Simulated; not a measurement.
# O8CoW2S2, r2SCAN: a self-consistent calculation at fixed positions

Program: an electronic-structure code (development build), plane waves with its own PAW datasets. The cell is a known structure type with other elements put in, at an estimated volume. It was generated, and needn't be a real material.

## Input

Lengths are in Å, energies in eV and positions fractional. Keys for the starting density, mixing and convergence are left out.

```yaml
crystal:
  lattice:
    - [5.179482, 0.0, 0.0]
    - [2.551846, 5.354204, 0.0]
    - [-0.157727, 2.338712, 5.729653]
  atoms:
    - { symbol: O, position: [0.033, 0.2413, 0.9237] }
    - { symbol: O, position: [0.967, 0.7587, 0.0763] }
    - { symbol: Co, position: [0.5, 0.0, 0.0] }
    - { symbol: W, position: [0.7374, 0.5335, 0.6644] }
    - { symbol: W, position: [0.2626, 0.4665, 0.3356] }
    - { symbol: O, position: [0.5492, 0.2783, 0.6668] }
    - { symbol: O, position: [0.4508, 0.7217, 0.3332] }
    - { symbol: O, position: [0.9554, 0.726, 0.5409] }
    - { symbol: O, position: [0.0446, 0.274, 0.4591] }
    - { symbol: O, position: [0.4868, 0.7506, 0.8065] }
    - { symbol: O, position: [0.5132, 0.2494, 0.1935] }
    - { symbol: S, position: [0.977, 0.074, 0.257] }
    - { symbol: S, position: [0.023, 0.926, 0.743] }
kpoints:
  mp_grid: { grid: [4, 4, 3], shift: [0.0, 0.0, 0.0] }
magnetization:
  spin_polarized: false
scf:
  occupations: { method: tetrahedron }
  lower_state_search: "off"
hamiltonian:
  pseudopotentials: { kind: paw }
  xc: r2scan
total_charge: 2
basis:
  ecutwfc: 500
```

## Result

- Free energy: -32293.4582 eV per cell, -2484.1122 eV per atom (its zero depends on the PAW datasets)
- Valence electrons: 103
- k-points at the start of the run: 26
- Spin: not polarised

Electrons near each atom are the smooth valence density's integral over a sphere (radii in Å: O 0.95, Co 1.39, W 1.40, S 1.32). The spheres may overlap, only waves up to 11 Å⁻¹ are summed, and the values aren't ionic charges.

| Atom | Electrons |
|---|---|
| O 1 | 5.61 |
| O 2 | 5.61 |
| Co 3 | 15.92 |
| W 4 | 12.65 |
| W 5 | 12.65 |
| O 6 | 5.58 |
| O 7 | 5.58 |
| O 8 | 5.62 |
| O 9 | 5.62 |
| O 10 | 5.60 |
| O 11 | 5.60 |
| S 12 | 4.82 |
| S 13 | 4.82 |

Long-wave Fourier components of the smooth valence density, as its integral over the cell times exp(-iG·r), in electrons:

| h k l | d, Å | Re | Im |
|---|---|---|---|
| 0 0 1 | 5.730 | 0.88 | 0.00 |
| 0 1 0 | 4.957 | -1.09 | 0.00 |
| 0 1 1 | 4.738 | 21.6 | 0.00 |
| 1 1 0 | 4.595 | -9.96 | 0.00 |
| 1 0 0 | 4.584 | -8.57 | 0.00 |
| 1 0 -1 | 3.982 | 3.43 | 0.00 |
| 1 1 1 | 3.887 | 4.73 | 0.00 |
| 1 1 -1 | 3.343 | -26.9 | 0.00 |
| 1 0 1 | 3.279 | -25.8 | 0.00 |
| 0 1 -1 | 3.198 | 26.4 | 0.00 |
| 0 1 2 | 3.025 | 15.8 | 0.00 |
| 1 -1 -1 | 2.910 | -24.6 | 0.00 |
| 1 2 1 | 2.878 | -24.8 | 0.00 |
| 0 0 2 | 2.865 | 2.94 | 0.00 |

This state isn't known to be the ground state.
